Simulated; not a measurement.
# BaThO3, a composed functional: a self-consistent calculation at fixed positions

Program: an electronic-structure code (development build), plane waves with its own PAW datasets. The cell matches entry 1010407 of the Crystallography Open Database, at 0.991 times its volume per atom.

## Input

Lengths are in Å, energies in eV and positions fractional. Keys for the starting density, mixing and convergence are left out.

```yaml
crystal:
  lattice:
    - [4.46663401, 0.0, 0.0]
    - [0.0, 4.46663401, 0.0]
    - [0.0, 0.0, 4.46663401]
  atoms:
    - { symbol: Ba, position: [0.0, 0.0, 0.0] }
    - { symbol: Th, position: [0.5, 0.5, 0.5] }
    - { symbol: O, position: [0.5, 0.5, 0.0] }
    - { symbol: O, position: [0.0, 0.5, 0.5] }
    - { symbol: O, position: [0.5, 0.0, 0.5] }
kpoints:
  mp_grid: { grid: [4, 4, 4], shift: [0.0, 0.0, 0.0] }
magnetization:
  spin_polarized: false
scf:
  occupations: { method: gaussian, width: 0.0381 }
  lower_state_search: "off"
hamiltonian:
  pseudopotentials: { kind: paw }
  xc: { exchange: { rpw86: 0.36, rpbe: 0.64 }, correlation: pbe }
basis:
  ecutwfc: 420
```

## Result

- Free energy: -20976.4694 eV per cell, -4195.2939 eV per atom (its zero depends on the PAW datasets)
- Energy extrapolated to zero smearing: -20976.4694 eV per cell
- Valence electrons: 40
- k-points at the start of the run: 10
- Spin: not polarised

Electrons near each atom are the smooth valence density's integral over a sphere (radii in Å: Ba 1.40, Th 1.40, O 0.95). The spheres may overlap, only waves up to 11 Å⁻¹ are summed, and the values aren't ionic charges.

| Atom | Electrons |
|---|---|
| Ba 1 | 7.30 |
| Th 2 | 9.02 |
| O 3 | 5.74 |
| O 4 | 5.74 |
| O 5 | 5.74 |

Long-wave Fourier components of the smooth valence density, as the integral over the cell of the density times exp(-iG·r), in electrons:

| h k l | d, Å | Re | Im |
|---|---|---|---|
| 0 0 1 | 4.467 | -6.66 | 0.00 |
| 0 1 0 | 4.467 | -6.66 | 0.00 |
| 1 0 0 | 4.467 | -6.66 | 0.00 |
| 0 1 1 | 3.158 | 3.38 | 0.00 |
| 0 1 -1 | 3.158 | 3.38 | 0.00 |
| 1 0 1 | 3.158 | 3.38 | 0.00 |
| 1 0 -1 | 3.158 | 3.38 | 0.00 |
| 1 1 0 | 3.158 | 3.38 | 0.00 |
| 1 -1 0 | 3.158 | 3.38 | 0.00 |
| 1 1 1 | 2.579 | 11.9 | 0.00 |
| 1 1 -1 | 2.579 | 11.9 | 0.00 |
| 1 -1 1 | 2.579 | 11.9 | 0.00 |
| 1 -1 -1 | 2.579 | 11.9 | 0.00 |
| 0 0 2 | 2.233 | 14.0 | 0.00 |

This state isn't known to be the ground state.
